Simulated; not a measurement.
# Co5Gd, PBE +U: a self-consistent calculation at fixed positions

Program: an electronic-structure code (development build), plane waves with its own PAW datasets. The cell matches entry 1524812 of the Crystallography Open Database, at 1.024 times its volume per atom.

## Input

Lengths are in Å, energies in eV and positions fractional. Keys for the starting density, mixing and convergence are left out.

```yaml
crystal:
  lattice:
    - [4.99935158, 0.0, 0.0]
    - [-2.49967579, 4.3295695, 0.0]
    - [0.0, 0.0, 4.02064787]
  atoms:
    - { symbol: Co, position: [0.5, 0.0, 0.5], spin: 3.0 }
    - { symbol: Co, position: [0.5, 0.5, 0.5], spin: -3.0 }
    - { symbol: Co, position: [0.0, 0.5, 0.5], spin: 3.0 }
    - { symbol: Co, position: [0.3333, 0.6667, 0.0], spin: -3.0 }
    - { symbol: Co, position: [0.6666, 0.3333, 0.0], spin: 3.0 }
    - { symbol: Gd, position: [0.0, 0.0, 0.0], spin: -7.0 }
kpoints:
  mp_grid: { grid: [4, 4, 5], shift: [0.0, 0.0, 0.0] }
magnetization:
  spin_polarized: true
scf:
  occupations: { method: fermi_dirac }
hamiltonian:
  pseudopotentials: { kind: paw }
  xc: pbe
  hubbard:
    projectors: all-electron-ortho-atomic
    sites:
      - { species: Co, l: d, u_eff: 2.2 }
      - { species: Gd, l: f, u_eff: 4.85 }
basis:
  ecutwfc: 420
```

## Result

- Free energy: -34956.2059 eV per cell, -5826.0343 eV per atom (its zero depends on the PAW datasets)
- Energy extrapolated to zero smearing: -34956.1366 eV per cell
- Valence electrons: 103
- k-points at the start of the run: 30
- Spin: collinear
- Total spin moment of the cell: about 0.3 μB

Electrons near each atom are the smooth valence density's integral over a sphere (radii in Å: Co 1.39, Gd 1.40). The spheres may overlap, only waves up to 11 Å⁻¹ are summed, and the values aren't ionic charges. The spin moments are the program's own, from other spheres that don't overlap.

| Atom | Electrons | Spin moment, μB |
|---|---|---|
| Co 1 | 16.85 | 1.77 |
| Co 2 | 16.85 | 1.76 |
| Co 3 | 16.85 | 1.75 |
| Co 4 | 16.81 | 1.70 |
| Co 5 | 16.81 | 1.70 |
| Gd 6 | 15.73 | -7.29 |

Long-wave Fourier components of the smooth valence density, as its integral over the cell times exp(-iG·r), in electrons:

| h k l | d, Å | Re | Im |
|---|---|---|---|
| 0 1 0 | 4.330 | -15.8 | 0.00 |
| 1 0 0 | 4.330 | -15.8 | 0.00 |
| 1 -1 0 | 4.330 | -15.8 | 0.00 |
| 0 0 1 | 4.021 | -1.32 | 0.00 |
| 0 1 1 | 2.946 | 10.2 | 0.00 |
| 0 1 -1 | 2.946 | 10.2 | 0.00 |
| 1 0 1 | 2.946 | 10.2 | 0.00 |
| 1 0 -1 | 2.946 | 10.2 | 0.00 |
| 1 -1 1 | 2.946 | 10.2 | 0.00 |
| 1 -1 -1 | 2.946 | 10.2 | 0.00 |
| 1 1 0 | 2.500 | 19.9 | 0.01 |
| 1 -2 0 | 2.500 | 20.0 | 0.01 |
| 2 -1 0 | 2.500 | 20.0 | 0.01 |
| 0 2 0 | 2.165 | 27.6 | 0.00 |

This state isn't known to be the ground state.
